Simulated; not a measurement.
# BaHgB2O6, PBE with spin-orbit coupling: a self-consistent calculation at fixed positions

Program: an electronic-structure code (development build), plane waves with its own PAW datasets. The cell is a known structure type with other elements put in, at an estimated volume. It was generated, and needn't be a real material.

## Input

Lengths are in Å, energies in eV and positions fractional. Keys for the starting density, mixing and convergence are left out.

```yaml
crystal:
  lattice:
    - [2.569352, 4.450247, 0.0]
    - [-2.569352, 4.450247, 0.0]
    - [-2.569352, 1.483412, 5.590056]
  atoms:
    - { symbol: Ba, position: [0.0, 0.0, 0.0] }
    - { symbol: Hg, position: [0.5, 0.0, 0.5] }
    - { symbol: B, position: [0.7658, 0.4684, 0.2974] }
    - { symbol: B, position: [0.2342, 0.5316, 0.7026] }
    - { symbol: O, position: [0.0767, 0.2869, 0.2905] }
    - { symbol: O, position: [0.6364, 0.7862, 0.2905] }
    - { symbol: O, position: [0.5774, 0.3459, 0.2905] }
    - { symbol: O, position: [0.9233, 0.7131, 0.7095] }
    - { symbol: O, position: [0.3636, 0.2138, 0.7095] }
    - { symbol: O, position: [0.4226, 0.6541, 0.7095] }
kpoints:
  mp_grid: { grid: [4, 5, 3], shift: [0.5, 0.0, 0.0] }
magnetization:
  noncollinear: true
  spin_orbit: true
scf:
  occupations: { method: fermi_dirac }
hamiltonian:
  pseudopotentials: { kind: paw_fr }
  xc: pbe
basis:
  ecutwfc: 420
```

## Result

- Free energy: -23524.8174 eV per cell, -2352.4817 eV per atom (its zero depends on the PAW datasets)
- Energy extrapolated to zero smearing: -23524.7734 eV per cell
- Valence electrons: 72
- k-points at the start of the run: 30
- Spin: spinor wavefunctions, with every site's spin moment under 0.01 μB

Electrons near each atom are the smooth valence density's integral over a sphere (radii in Å: Ba 1.40, Hg 1.40, B 1.15, O 0.95). The spheres may overlap, only waves up to 11 Å⁻¹ are summed, and the values aren't ionic charges.

| Atom | Electrons |
|---|---|
| Ba 1 | 7.30 |
| Hg 2 | 19.57 |
| B 3 | 5.00 |
| B 4 | 5.00 |
| O 5 | 5.87 |
| O 6 | 5.87 |
| O 7 | 5.87 |
| O 8 | 5.87 |
| O 9 | 5.87 |
| O 10 | 5.87 |

Long-wave Fourier components of the smooth valence density, as its integral over the cell times exp(-iG·r), in electrons:

| h k l | d, Å | Re | Im |
|---|---|---|---|
| 0 0 1 | 5.590 | -19.7 | 0.00 |
| 1 1 0 | 4.301 | -16.3 | 0.00 |
| 0 1 1 | 4.301 | -16.3 | 0.00 |
| 1 0 0 | 4.301 | -16.3 | 0.00 |
| 1 0 -1 | 3.931 | 10.7 | 0.00 |
| 0 1 0 | 3.931 | 10.7 | 0.00 |
| 1 1 1 | 3.931 | 10.7 | 0.00 |
| 1 1 -1 | 3.052 | 26.4 | 0.00 |
| 0 1 2 | 3.052 | 26.4 | 0.00 |
| 1 0 1 | 3.052 | 26.4 | 0.00 |
| 0 0 2 | 2.795 | -9.85 | 0.00 |
| 1 0 -2 | 2.679 | 0.41 | 0.00 |
| 0 1 -1 | 2.679 | 0.40 | 0.00 |
| 1 1 2 | 2.679 | 0.41 | 0.00 |

This state isn't known to be the ground state.
